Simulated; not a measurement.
# Br, PBE: a self-consistent calculation at fixed positions

Program: an electronic-structure code (development build), plane waves with its own PAW datasets. The system is an isolated atom, molecule or cluster in a periodic box.

## Input

Lengths are in Å, energies in eV and positions fractional. Keys for the starting density, mixing and convergence are left out.

```yaml
crystal:
  lattice:
    - [8.224303, 0.0, 0.0]
    - [0.0, 8.224303, 0.0]
    - [0.0, 0.0, 8.224303]
  atoms:
    - { symbol: Br, position: [0.5, 0.5, 0.5], spin: -0.26 }
kpoints:
  mp_grid: { grid: [1, 1, 1], shift: [0.0, 0.0, 0.0] }
magnetization:
  spin_polarized: true
scf:
  occupations: { method: fermi_dirac }
hamiltonian:
  pseudopotentials: { kind: paw }
  xc: pbe
basis:
  ecutwfc: 420
```

## Result

- Free energy: -2781.9292 eV per cell, -2781.9292 eV per atom (its zero depends on the PAW datasets)
- Valence electrons: 7
- Spin: collinear
- Total spin moment of the cell: about -1.0 μB

Electrons near each atom are the smooth valence density's integral over a sphere (radii in Å: Br 1.40). The spheres may overlap, only waves up to 11 Å⁻¹ are summed, and the values aren't ionic charges. The spin moments are the program's own, from other spheres that don't overlap.

| Atom | Electrons | Spin moment, μB |
|---|---|---|
| Br 1 | 5.71 | -1.00 |

Long-wave Fourier components of the smooth valence density, as its integral over the cell times exp(-iG·r), in electrons:

| h k l | d, Å | Re | Im |
|---|---|---|---|
| 0 0 1 | 8.224 | -6.17 | 0.00 |
| 0 1 0 | 8.224 | -6.17 | 0.00 |
| 1 0 0 | 8.224 | -6.17 | 0.00 |
| 0 1 1 | 5.816 | 5.45 | 0.00 |
| 0 1 -1 | 5.816 | 5.45 | 0.00 |
| 1 0 1 | 5.816 | 5.45 | 0.00 |
| 1 0 -1 | 5.816 | 5.45 | 0.00 |
| 1 1 0 | 5.816 | 5.45 | 0.00 |
| 1 -1 0 | 5.816 | 5.45 | 0.00 |
| 1 1 1 | 4.748 | -4.82 | 0.00 |
| 1 1 -1 | 4.748 | -4.82 | 0.00 |
| 1 -1 1 | 4.748 | -4.82 | 0.00 |
| 1 -1 -1 | 4.748 | -4.82 | 0.00 |
| 0 0 2 | 4.112 | 4.26 | 0.00 |

This state isn't known to be the ground state.
